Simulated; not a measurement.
# Rb4Mo2Na2F12, PBE: a self-consistent calculation at fixed positions

Program: an electronic-structure code (development build), plane waves with its own PAW datasets. The cell is disordered. It was generated, and needn't be a real material.

## Input

Lengths are in Å, energies in eV and positions fractional. Keys for the starting density, mixing and convergence are left out.

```yaml
crystal:
  lattice:
    - [7.468848, 0.502372, -0.053779]
    - [-0.354818, 7.143555, -0.536469]
    - [-0.19612, -1.220603, 6.536655]
  atoms:
    - { symbol: Rb, position: [0.58312, 0.019632, 0.987256] }
    - { symbol: Rb, position: [0.151197, 0.681081, 0.862663] }
    - { symbol: Rb, position: [0.188653, 0.244136, 0.459402] }
    - { symbol: Rb, position: [0.854274, 0.457577, 0.164798] }
    - { symbol: Mo, position: [0.558054, 0.374615, 0.74531], spin: 2.0 }
    - { symbol: Mo, position: [0.380547, 0.432793, 0.129479], spin: -2.0 }
    - { symbol: Na, position: [0.557985, 0.980882, 0.473981] }
    - { symbol: Na, position: [0.922126, 0.0083, 0.684033] }
    - { symbol: F, position: [0.262517, 0.996161, 0.119541] }
    - { symbol: F, position: [0.604725, 0.65023, 0.996863] }
    - { symbol: F, position: [0.472609, 0.662318, 0.409796] }
    - { symbol: F, position: [0.268181, 0.603997, 0.455293] }
    - { symbol: F, position: [0.179365, 0.18456, 0.044078] }
    - { symbol: F, position: [0.731854, 0.653178, 0.602576] }
    - { symbol: F, position: [0.359539, 0.815359, 0.207662] }
    - { symbol: F, position: [0.831549, 0.763931, 0.013872] }
    - { symbol: F, position: [0.485248, 0.679785, 0.732916] }
    - { symbol: F, position: [0.307061, 0.830136, 0.581815] }
    - { symbol: F, position: [0.308683, 0.05252, 0.731184] }
    - { symbol: F, position: [0.79657, 0.575067, 0.809838] }
kpoints:
  mp_grid: { grid: [3, 3, 3], shift: [0.5, 0.5, 0.0] }
magnetization:
  spin_polarized: true
scf:
  occupations: { method: fermi_dirac, width: 0.0275 }
hamiltonian:
  pseudopotentials: { kind: paw }
  xc: pbe
basis:
  ecutwfc: 420
```

## Result

- Free energy: -35628.7579 eV per cell, -1781.4379 eV per atom (its zero depends on the PAW datasets)
- Energy extrapolated to zero smearing: -35628.7436 eV per cell
- Valence electrons: 166
- k-points at the start of the run: 14
- Spin: collinear
- Total spin moment of the cell: about 0.2 μB

Electrons near each atom are the smooth valence density's integral over a sphere (radii in Å: Rb 1.40, Mo 1.40, Na 1.40, F 0.96). The spheres may overlap, only waves up to 11 Å⁻¹ are summed, and the values aren't ionic charges. The spin moments are the program's own, from other spheres that don't overlap.

| Atom | Electrons | Spin moment, μB |
|---|---|---|
| Rb 1 | 7.55 | 0.01 |
| Rb 2 | 7.54 | -0.01 |
| Rb 3 | 7.53 | 0.01 |
| Rb 4 | 7.49 | 0.00 |
| Mo 5 | 12.26 | 1.96 |
| Mo 6 | 12.22 | -2.04 |
| Na 7 | 8.35 | 0.03 |
| Na 8 | 8.13 | 0.04 |
| F 9 | 6.67 | 0.27 |
| F 10 | 6.70 | -0.02 |
| F 11 | 6.69 | -0.20 |
| F 12 | 6.72 | -0.02 |
| F 13 | 6.68 | 0.07 |
| F 14 | 6.61 | -0.35 |
| F 15 | 6.63 | 0.16 |
| F 16 | 6.71 | -0.12 |
| F 17 | 6.68 | -0.04 |
| F 18 | 6.66 | 0.31 |
| F 19 | 6.65 | 0.09 |
| F 20 | 6.69 | -0.34 |

Long-wave Fourier components of the smooth valence density, as its integral over the cell times exp(-iG·r), in electrons:

| h k l | d, Å | Re | Im |
|---|---|---|---|
| 1 0 0 | 7.477 | -37.9 | -16.6 |
| 0 1 0 | 6.936 | -9.40 | 24.0 |
| 0 0 1 | 6.426 | 9.64 | 15.5 |
| 0 1 -1 | 5.456 | 0.18 | -6.27 |
| 1 1 0 | 5.100 | -1.22 | -23.6 |
| 1 -1 0 | 5.070 | 16.3 | -3.96 |
| 1 0 -1 | 4.987 | 23.4 | 7.40 |
| 1 0 1 | 4.767 | -12.8 | 6.46 |
| 1 1 -1 | 4.501 | -6.97 | -5.84 |
| 1 -1 1 | 4.319 | 28.3 | -9.66 |
| 0 1 1 | 4.210 | -10.9 | -3.02 |
| 2 0 0 | 3.738 | -13.6 | 11.7 |
| 1 -1 -1 | 3.711 | -3.71 | -26.0 |
| 1 1 1 | 3.628 | -10.7 | 9.85 |

This state isn't known to be the ground state.
